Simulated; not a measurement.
# NiPd2Se4, PBE with spin-orbit coupling: a self-consistent calculation at fixed positions

Program: an electronic-structure code (development build), plane waves with its own PAW datasets. The cell is a known structure type with other elements put in, then strained and with its atoms displaced. It was generated, and needn't be a real material.

## Input

Lengths are in Å, energies in eV and positions fractional. Keys for the starting density, mixing and convergence are left out.

```yaml
crystal:
  lattice:
    - [-0.002541, 3.718628, -0.004326]
    - [6.407339, -0.004375, 0.010653]
    - [-2.997982, 1.867777, -5.529618]
  atoms:
    - { symbol: Ni, position: [0.988131, 0.003443, 0.994199], spin: 2, spin_axis: [-0.45691, 0.28466, -0.84274] }
    - { symbol: Pd, position: [0.244408, 0.719927, 0.49504], spin: 1, spin_axis: [-0.45691, 0.28466, -0.84274] }
    - { symbol: Pd, position: [0.738559, 0.279718, 0.534314], spin: 1, spin_axis: [-0.45691, 0.28466, -0.84274] }
    - { symbol: Se, position: [0.345214, 0.972346, 0.268048] }
    - { symbol: Se, position: [0.645913, 0.022268, 0.747643] }
    - { symbol: Se, position: [0.862792, 0.471833, 0.252475] }
    - { symbol: Se, position: [0.100697, 0.53223, 0.742481] }
kpoints:
  mp_grid: { grid: [5, 3, 3], shift: [0.5, 0.0, 0.5] }
magnetization:
  noncollinear: true
  spin_orbit: true
scf:
  occupations: { method: fermi_dirac }
hamiltonian:
  pseudopotentials: { kind: paw_fr }
  xc: pbe
basis:
  ecutwfc: 420
```

## Result

- Free energy: -41668.1464 eV per cell, -5952.5923 eV per atom (its zero depends on the PAW datasets)
- Energy extrapolated to zero smearing: -41668.0870 eV per cell
- Valence electrons: 118
- k-points at the start of the run: 45
- Spin: spinor wavefunctions, with every site's spin moment under 0.01 μB

Electrons near each atom are the smooth valence density's integral over a sphere (radii in Å: Ni 1.38, Pd 1.40, Se 1.40). The spheres may overlap, only waves up to 11 Å⁻¹ are summed, and the values aren't ionic charges.

| Atom | Electrons |
|---|---|
| Ni 1 | 17.55 |
| Pd 2 | 17.56 |
| Pd 3 | 17.49 |
| Se 4 | 15.01 |
| Se 5 | 15.08 |
| Se 6 | 15.03 |
| Se 7 | 15.21 |

Long-wave Fourier components of the smooth valence density, as its integral over the cell times exp(-iG·r), in electrons:

| h k l | d, Å | Re | Im |
|---|---|---|---|
| 0 1 0 | 5.628 | 10.7 | 0.46 |
| 0 0 1 | 5.522 | -17.1 | 3.51 |
| 0 1 -1 | 5.455 | 18.3 | -1.34 |
| 1 0 1 | 3.527 | 8.86 | 4.14 |
| 1 0 0 | 3.522 | 17.4 | 2.67 |
| 0 1 1 | 3.242 | 20.1 | -0.55 |
| 1 -1 1 | 3.218 | 12.0 | -0.15 |
| 1 1 0 | 3.214 | 14.5 | 0.24 |
| 0 2 -1 | 3.202 | 20.1 | 0.78 |
| 0 1 -2 | 3.143 | 15.5 | -4.48 |
| 0 2 0 | 2.814 | 31.7 | -0.44 |
| 1 1 1 | 2.802 | -41.9 | 0.17 |
| 1 -1 0 | 2.800 | -40.3 | -2.25 |
| 0 0 2 | 2.761 | -7.00 | -1.54 |

This state isn't known to be the ground state.
